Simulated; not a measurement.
# H3O8S2, r2SCAN: a self-consistent calculation at fixed positions

Program: an electronic-structure code (development build), plane waves with its own PAW datasets. The cell is a crystal's, with a point defect. It was generated, and needn't be a real material.

## Input

Lengths are in Å, energies in eV and positions fractional. Keys for the starting density, mixing and convergence are left out.

```yaml
crystal:
  lattice:
    - [3.99498, 2.494268, 0.002255]
    - [3.972136, -2.457372, -0.000369]
    - [-0.93093, -2.484438, -8.208267]
  atoms:
    - { symbol: H, position: [0.326282, 0.809282, 0.860019] }
    - { symbol: H, position: [0.847615, 0.509153, 0.64665] }
    - { symbol: H, position: [0.160542, 0.472523, 0.358189] }
    - { symbol: O, position: [0.590306, 0.907218, 0.817544] }
    - { symbol: O, position: [0.772097, 0.224862, 0.675897] }
    - { symbol: O, position: [0.388174, 0.105189, 0.17314] }
    - { symbol: O, position: [0.220287, 0.7788, 0.328945] }
    - { symbol: S, position: [0.824306, 0.922669, 0.755669] }
    - { symbol: S, position: [0.183005, 0.07741, 0.249517] }
    - { symbol: O, position: [0.162685, 0.763571, 0.879105] }
    - { symbol: O, position: [0.879197, 0.717207, 0.631774] }
    - { symbol: O, position: [0.831321, 0.242109, 0.119625] }
    - { symbol: O, position: [0.133323, 0.280199, 0.379022] }
kpoints:
  mp_grid: { grid: [5, 5, 3], shift: [0.0, 0.5, 0.5] }
magnetization:
  spin_polarized: false
scf:
  occupations: { method: fermi_dirac }
  lower_state_search: "off"
hamiltonian:
  pseudopotentials: { kind: paw }
  xc: r2scan
total_charge: 1
basis:
  ecutwfc: 500
```

## Result

- Free energy: -6398.6509 eV per cell, -492.2039 eV per atom (its zero depends on the PAW datasets)
- Energy extrapolated to zero smearing: -6398.4759 eV per cell
- Valence electrons: 62
- k-points at the start of the run: 38
- Spin: not polarised

Electrons near each atom are the smooth valence density's integral over a sphere (radii in Å: H 0.66, O 0.95, S 1.32). The spheres may overlap, only waves up to 11 Å⁻¹ are summed, and the values aren't ionic charges.

| Atom | Electrons |
|---|---|
| H 1 | 1.12 |
| H 2 | 0.83 |
| H 3 | 1.02 |
| O 4 | 6.08 |
| O 5 | 5.98 |
| O 6 | 6.02 |
| O 7 | 5.91 |
| S 8 | 10.91 |
| S 9 | 10.55 |
| O 10 | 6.10 |
| O 11 | 6.05 |
| O 12 | 5.56 |
| O 13 | 6.06 |

Long-wave Fourier components of the smooth valence density, as its integral over the cell times exp(-iG·r), in electrons:

| h k l | d, Å | Re | Im |
|---|---|---|---|
| 0 0 1 | 8.207 | -0.29 | 1.26 |
| 1 0 -1 | 4.143 | 13.9 | 0.11 |
| 0 1 0 | 4.109 | 13.7 | 0.19 |
| 0 0 2 | 4.103 | -18.7 | 0.69 |
| 1 0 0 | 4.025 | 8.80 | -1.39 |
| 0 1 1 | 3.997 | -8.31 | 0.79 |
| 1 1 0 | 3.959 | -0.13 | -0.25 |
| 1 1 -1 | 3.732 | 16.0 | -0.71 |
| 1 0 -2 | 3.441 | -17.7 | -0.45 |
| 1 1 1 | 3.419 | -7.51 | 0.02 |
| 0 1 -1 | 3.419 | 18.0 | -0.09 |
| 1 0 1 | 3.246 | -22.8 | -0.34 |
| 0 1 2 | 3.233 | -21.8 | 0.01 |
| 1 1 -2 | 3.022 | 0.93 | -0.77 |

This state isn't known to be the ground state.
